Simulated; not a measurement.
# Sn2Na2F6, PBE with spin-orbit coupling: a self-consistent calculation at fixed positions

Program: an electronic-structure code (development build), plane waves with its own PAW datasets. The cell is a known structure type with other elements put in, at an estimated volume. It was generated, and needn't be a real material.

## Input

Lengths are in Å, energies in eV and positions fractional. Keys for the starting density, mixing and convergence are left out.

```yaml
crystal:
  lattice:
    - [3.231405, 0.0, 0.0]
    - [1.615702, -5.361887, 0.0]
    - [0.0, 0.0, -7.886829]
  atoms:
    - { symbol: Sn, position: [0.0, 0.0, 0.0] }
    - { symbol: Sn, position: [0.0, 0.0, 0.5] }
    - { symbol: Na, position: [0.254, 0.492, 0.75] }
    - { symbol: Na, position: [0.746, 0.508, 0.25] }
    - { symbol: F, position: [0.9276, 0.1448, 0.75] }
    - { symbol: F, position: [0.0724, 0.8552, 0.25] }
    - { symbol: F, position: [0.6273, 0.7454, 0.9424] }
    - { symbol: F, position: [0.3727, 0.2546, 0.4424] }
    - { symbol: F, position: [0.3727, 0.2546, 0.0576] }
    - { symbol: F, position: [0.6273, 0.7454, 0.5576] }
kpoints:
  mp_grid: { grid: [6, 4, 3], shift: [0.0, 0.0, 0.0] }
magnetization:
  noncollinear: true
  spin_orbit: true
scf:
  occupations: { method: fermi_dirac, width: 0.0409 }
hamiltonian:
  pseudopotentials: { kind: paw_fr }
  xc: pbe
basis:
  ecutwfc: 420
```

## Result

- Free energy: -19878.6937 eV per cell, -1987.8694 eV per atom (its zero depends on the PAW datasets)
- Energy extrapolated to zero smearing: -19878.6919 eV per cell
- Valence electrons: 88
- k-points at the start of the run: 28
- Spin: spinor wavefunctions, with every site's spin moment under 0.01 μB

Electrons near each atom are the smooth valence density's integral over a sphere (radii in Å: Sn 1.40, Na 1.40, F 0.96). The spheres may overlap, only waves up to 11 Å⁻¹ are summed, and the values aren't ionic charges.

| Atom | Electrons |
|---|---|
| Sn 1 | 12.52 |
| Sn 2 | 12.52 |
| Na 3 | 8.22 |
| Na 4 | 8.22 |
| F 5 | 6.77 |
| F 6 | 6.77 |
| F 7 | 6.75 |
| F 8 | 6.75 |
| F 9 | 6.75 |
| F 10 | 6.75 |

Long-wave Fourier components of the smooth valence density, as its integral over the cell times exp(-iG·r), in electrons:

| h k l | d, Å | Re | Im |
|---|---|---|---|
| 0 1 0 | 5.362 | 14.3 | 0.00 |
| 0 1 1 | 4.434 | 1.79 | 0.00 |
| 0 1 -1 | 4.434 | -1.79 | 0.00 |
| 0 0 2 | 3.943 | 11.3 | 0.00 |
| 0 1 2 | 3.177 | 23.1 | 0.00 |
| 0 1 -2 | 3.177 | 23.1 | 0.00 |
| 1 0 0 | 3.094 | 10.8 | 0.00 |
| 1 1 0 | 3.094 | 10.8 | 0.00 |
| 1 0 1 | 2.880 | 2.85 | 0.00 |
| 1 0 -1 | 2.880 | -2.85 | 0.00 |
| 1 1 1 | 2.880 | -2.85 | 0.00 |
| 1 1 -1 | 2.880 | 2.85 | 0.00 |
| 0 2 0 | 2.681 | 4.28 | 0.00 |
| 0 2 1 | 2.538 | 8.76 | 0.00 |

This state isn't known to be the ground state.
